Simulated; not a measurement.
# Zn6H2O7, r2SCAN: a self-consistent calculation at fixed positions

Program: an electronic-structure code (development build), plane waves with its own PAW datasets. The cell is a known structure type with other elements put in, at an estimated volume. It was generated, and needn't be a real material.

## Input

Lengths are in Å, energies in eV and positions fractional. Keys for the starting density, mixing and convergence are left out.

```yaml
crystal:
  lattice:
    - [5.020177, 3.279023, 0.0]
    - [5.020177, -3.279023, 0.0]
    - [1.894531, 0.0, -4.75349]
  atoms:
    - { symbol: Zn, position: [0.114, 0.114, 0.951] }
    - { symbol: Zn, position: [0.886, 0.886, 0.049] }
    - { symbol: Zn, position: [0.3578, 0.8732, 0.4211] }
    - { symbol: Zn, position: [0.1268, 0.6422, 0.5789] }
    - { symbol: Zn, position: [0.6422, 0.1268, 0.5789] }
    - { symbol: Zn, position: [0.8732, 0.3578, 0.4211] }
    - { symbol: H, position: [0.6491, 0.6491, 0.895] }
    - { symbol: H, position: [0.3509, 0.3509, 0.105] }
    - { symbol: O, position: [0.303, 0.303, 0.887] }
    - { symbol: O, position: [0.697, 0.697, 0.113] }
    - { symbol: O, position: [0.479, 0.143, 0.272] }
    - { symbol: O, position: [0.857, 0.521, 0.728] }
    - { symbol: O, position: [0.521, 0.857, 0.728] }
    - { symbol: O, position: [0.143, 0.479, 0.272] }
    - { symbol: O, position: [0.5, 0.5, 0.0] }
kpoints:
  mp_grid: { grid: [4, 4, 4], shift: [0.0, 0.0, 0.5] }
magnetization:
  spin_polarized: false
scf:
  occupations: { method: gaussian, width: 0.0149 }
  lower_state_search: "off"
hamiltonian:
  pseudopotentials: { kind: paw }
  xc: r2scan
basis:
  ecutwfc: 500
```

## Result

- Free energy: -23946.9884 eV per cell, -1596.4659 eV per atom (its zero depends on the PAW datasets)
- Energy extrapolated to zero smearing: -23946.9874 eV per cell
- Valence electrons: 116
- k-points at the start of the run: 20
- Spin: not polarised

Electrons near each atom are the smooth valence density's integral over a sphere (radii in Å: Zn 1.40, H 0.66, O 0.95). The spheres may overlap, only waves up to 11 Å⁻¹ are summed, and the values aren't ionic charges.

| Atom | Electrons |
|---|---|
| Zn 1 | 11.74 |
| Zn 2 | 11.74 |
| Zn 3 | 11.68 |
| Zn 4 | 11.68 |
| Zn 5 | 11.68 |
| Zn 6 | 11.68 |
| H 7 | 0.71 |
| H 8 | 0.71 |
| O 9 | 5.66 |
| O 10 | 5.66 |
| O 11 | 5.62 |
| O 12 | 5.62 |
| O 13 | 5.62 |
| O 14 | 5.62 |
| O 15 | 5.41 |

Long-wave Fourier components of the smooth valence density, as its integral over the cell times exp(-iG·r), in electrons:

| h k l | d, Å | Re | Im |
|---|---|---|---|
| 0 1 0 | 5.365 | 3.21 | 0.00 |
| 1 0 0 | 5.365 | 3.21 | 0.00 |
| 0 0 1 | 4.753 | -4.54 | 0.00 |
| 1 1 0 | 4.663 | -11.1 | 0.00 |
| 1 1 1 | 4.195 | -2.54 | 0.00 |
| 0 1 1 | 4.006 | 4.52 | 0.00 |
| 1 0 1 | 4.006 | 4.52 | 0.00 |
| 1 -1 0 | 3.279 | -12.0 | 0.00 |
| 0 1 -1 | 3.232 | 4.74 | 0.00 |
| 1 0 -1 | 3.232 | 4.74 | 0.00 |
| 1 2 1 | 2.876 | -3.05 | 0.00 |
| 2 1 1 | 2.876 | -3.05 | 0.00 |
| 1 1 -1 | 2.844 | 0.84 | 0.00 |
| 1 2 0 | 2.809 | 2.07 | 0.00 |

This state isn't known to be the ground state.
